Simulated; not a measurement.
# Sb2Ni2, PBE0: a self-consistent calculation at fixed positions

Program: an electronic-structure code (development build), plane waves with its own PAW datasets. The cell is a known structure type with other elements put in, at an estimated volume. It was generated, and needn't be a real material.

## Input

Lengths are in Å, energies in eV and positions fractional. Keys for the starting density, mixing and convergence are left out.

```yaml
crystal:
  lattice:
    - [2.04844, 3.547997, 0.0]
    - [-2.04844, 3.547997, 0.0]
    - [0.0, 0.0, 5.76248]
  atoms:
    - { symbol: Sb, position: [0.3333, 0.3334, 0.25], spin: 0.0 }
    - { symbol: Sb, position: [0.6666, 0.6667, 0.75], spin: 0.0 }
    - { symbol: Ni, position: [0.0, 0.0, 0.0], spin: 2.0 }
    - { symbol: Ni, position: [0.0, 0.0, 0.5], spin: 2.0 }
kpoints:
  mp_grid: { grid: [5, 5, 3], shift: [0, 0, 0] }
magnetization:
  spin_polarized: true
scf:
  occupations: { method: fermi_dirac }
hamiltonian:
  pseudopotentials: { kind: paw }
  xc: pbe0
basis:
  ecutwfc: 420
```

## Result

- Free energy: -24651.8974 eV per cell, -6162.9744 eV per atom (its zero depends on the PAW datasets)
- Energy extrapolated to zero smearing: -24651.8920 eV per cell
- Valence electrons: 66
- k-points at the start of the run: 18
- Spin: collinear
- Total spin moment of the cell: about 1.3 μB

Electrons near each atom are the smooth valence density's integral over a sphere (radii in Å: Sb 1.40, Ni 1.38). The spheres may overlap, only waves up to 11 Å⁻¹ are summed, and the values aren't ionic charges. The spin moments are the program's own, from other spheres that don't overlap.

| Atom | Electrons | Spin moment, μB |
|---|---|---|
| Sb 1 | 13.01 | -0.09 |
| Sb 2 | 13.01 | -0.09 |
| Ni 3 | 17.40 | 0.84 |
| Ni 4 | 17.41 | 0.84 |

Long-wave Fourier components of the smooth valence density, as its integral over the cell times exp(-iG·r), in electrons:

| h k l | d, Å | Re | Im |
|---|---|---|---|
| 0 1 0 | 3.548 | 19.2 | 0.00 |
| 1 0 0 | 3.548 | 19.2 | 0.00 |
| 1 1 0 | 3.548 | 19.2 | 0.00 |
| 0 1 1 | 3.021 | -15.4 | 0.00 |
| 0 1 -1 | 3.021 | 15.4 | 0.00 |
| 1 0 1 | 3.021 | -15.4 | 0.00 |
| 1 0 -1 | 3.021 | 15.4 | 0.00 |
| 1 1 1 | 3.021 | 15.3 | 0.00 |
| 1 1 -1 | 3.021 | -15.4 | 0.00 |
| 0 0 2 | 2.881 | 9.60 | 0.00 |
| 0 1 2 | 2.237 | 29.5 | 0.00 |
| 0 1 -2 | 2.237 | 29.5 | 0.00 |
| 1 0 2 | 2.237 | 29.5 | 0.00 |
| 1 0 -2 | 2.237 | 29.5 | 0.00 |

This state isn't known to be the ground state.
